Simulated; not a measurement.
# YKP2S7, a composed functional: a self-consistent calculation at fixed positions

Program: an electronic-structure code (development build), plane waves with its own PAW datasets. The cell is a known structure type with other elements put in, then strained and with its atoms displaced. It was generated, and needn't be a real material.

## Input

Lengths are in Å, energies in eV and positions fractional. Keys for the starting density, mixing and convergence are left out.

```yaml
crystal:
  lattice:
    - [4.406574, 5.05032, 0.13177]
    - [4.354853, -5.004373, -0.02105]
    - [0.819622, -0.094833, -6.582618]
  atoms:
    - { symbol: "Y", position: [0.485554, 0.512117, 0.034235] }
    - { symbol: K, position: [0.076165, 0.892567, 0.494835] }
    - { symbol: P, position: [0.062642, 0.353891, 0.921103] }
    - { symbol: P, position: [0.656239, 0.972987, 0.085032] }
    - { symbol: S, position: [0.873426, 0.472675, 0.786232] }
    - { symbol: S, position: [0.541759, 0.174018, 0.224406] }
    - { symbol: S, position: [0.496773, 0.864001, 0.795857] }
    - { symbol: S, position: [0.179246, 0.490107, 0.1973] }
    - { symbol: S, position: [0.309012, 0.371478, 0.736204] }
    - { symbol: S, position: [0.614176, 0.679369, 0.283524] }
    - { symbol: S, position: [0.996926, 0.062742, 0.98903] }
kpoints:
  mp_grid: { grid: [3, 3, 3], shift: [0.0, 0.0, 0.0] }
magnetization:
  spin_polarized: false
scf:
  occupations: { method: tetrahedron }
  lower_state_search: "off"
hamiltonian:
  pseudopotentials: { kind: paw }
  xc: { exchange: { b88: 0.62, rpw86: 0.38 }, correlation: vwn5 }
basis:
  ecutwfc: 420
```

## Result

- Free energy: -13531.0917 eV per cell, -1230.0992 eV per atom (its zero depends on the PAW datasets)
- Valence electrons: 72
- k-points at the start of the run: 14
- Spin: not polarised

Electrons near each atom are the smooth valence density's integral over a sphere (radii in Å: Y 1.40, K 1.40, P 1.39, S 1.32). The spheres may overlap, only waves up to 11 Å⁻¹ are summed, and the values aren't ionic charges.

| Atom | Electrons |
|---|---|
| Y 1 | 9.52 |
| K 2 | 7.78 |
| P 3 | 6.15 |
| P 4 | 5.00 |
| S 5 | 5.76 |
| S 6 | 5.66 |
| S 7 | 5.23 |
| S 8 | 5.55 |
| S 9 | 5.60 |
| S 10 | 5.56 |
| S 11 | 5.61 |

Long-wave Fourier components of the smooth valence density, as its integral over the cell times exp(-iG·r), in electrons:

| h k l | d, Å | Re | Im |
|---|---|---|---|
| 1 0 0 | 6.627 | -5.76 | -3.69 |
| 0 0 1 | 6.590 | 16.7 | -1.78 |
| 0 1 0 | 6.537 | -7.16 | 0.14 |
| 1 -1 0 | 5.025 | 9.36 | 8.19 |
| 0 1 1 | 4.900 | -6.28 | -8.73 |
| 1 0 1 | 4.832 | -5.18 | 9.78 |
| 1 0 -1 | 4.528 | -10.7 | -3.80 |
| 0 1 -1 | 4.419 | -10.6 | -6.11 |
| 1 1 0 | 4.354 | 2.05 | 1.34 |
| 1 -1 -1 | 4.055 | 2.81 | 15.9 |
| 1 -1 1 | 3.939 | 2.79 | 10.3 |
| 1 1 1 | 3.834 | 6.35 | -5.40 |
| 1 1 -1 | 3.460 | -6.75 | 2.30 |
| 2 0 0 | 3.313 | 14.5 | -8.28 |

This state isn't known to be the ground state.
